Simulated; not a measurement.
# As2Au2Na4, HSE06: a self-consistent calculation at fixed positions

Program: an electronic-structure code (development build), plane waves with its own PAW datasets. The cell is a known structure type with other elements put in, then strained and with its atoms displaced. It was generated, and needn't be a real material.

## Input

Lengths are in Å, energies in eV and positions fractional. Keys for the starting density, mixing and convergence are left out.

```yaml
crystal:
  lattice:
    - [4.561287, 3.639445, -0.032882]
    - [4.586842, -3.670803, -0.022769]
    - [0.035032, 0.007812, -5.612056]
  atoms:
    - { symbol: As, position: [0.188431, 0.798735, 0.763768] }
    - { symbol: As, position: [0.774265, 0.184542, 0.224521] }
    - { symbol: Au, position: [0.494687, 0.480189, 0.004867] }
    - { symbol: Au, position: [0.475806, 0.488298, 0.513627] }
    - { symbol: Na, position: [0.643967, 0.003999, 0.762431] }
    - { symbol: Na, position: [0.313087, 0.013558, 0.25068] }
    - { symbol: Na, position: [0.977657, 0.637964, 0.274686] }
    - { symbol: Na, position: [0.030859, 0.336332, 0.762172] }
kpoints:
  mp_grid: { grid: [2, 2, 2], shift: [0, 0, 0] }
magnetization:
  spin_polarized: false
scf:
  occupations: { method: cold, width: 0.1415 }
hamiltonian:
  pseudopotentials: { kind: paw }
  xc: hse06
basis:
  ecutwfc: 420
```

## Result

The hybrid ran on the mesh above. Its free energy and density were then corrected to a 3×3×3 mesh, by adding the change that a PBE run showed between the two meshes.

- Free energy: -41969.0959 eV per cell, -5246.1370 eV per atom (its zero depends on the PAW datasets)
- Valence electrons: 104
- k-points at the start of the run: 8
- Spin: not polarised

Electrons near each atom are the smooth valence density's integral over a sphere (radii in Å: As 1.40, Au 1.40, Na 1.40). The spheres may overlap, only waves up to 11 Å⁻¹ are summed, and the values aren't ionic charges.

| Atom | Electrons |
|---|---|
| As 1 | 14.01 |
| As 2 | 14.07 |
| Au 3 | 17.94 |
| Au 4 | 17.87 |
| Na 5 | 8.28 |
| Na 6 | 8.25 |
| Na 7 | 8.23 |
| Na 8 | 8.25 |

Long-wave Fourier components of the smooth valence density, as the integral over the cell of the density times exp(-iG·r), in electrons:

| h k l | d, Å | Re | Im |
|---|---|---|---|
| 0 1 0 | 5.730 | -16.8 | -4.40 |
| 1 0 0 | 5.691 | -18.0 | -3.73 |
| 0 0 1 | 5.612 | 3.30 | 1.08 |
| 1 1 0 | 4.574 | 35.7 | 8.83 |
| 0 1 1 | 4.020 | -8.55 | -3.85 |
| 1 0 1 | 4.016 | 12.2 | 3.06 |
| 0 1 -1 | 3.998 | 12.7 | -1.86 |
| 1 0 -1 | 3.976 | -12.9 | 2.63 |
| 1 -1 0 | 3.655 | -4.27 | -2.00 |
| 1 1 1 | 3.567 | 2.65 | -0.33 |
| 1 1 -1 | 3.524 | 3.33 | -1.68 |
| 1 -1 1 | 3.067 | -13.5 | 0.46 |
| 1 -1 -1 | 3.059 | 9.51 | -0.34 |
| 0 2 0 | 2.865 | 16.4 | 0.81 |

This state isn't known to be the ground state.
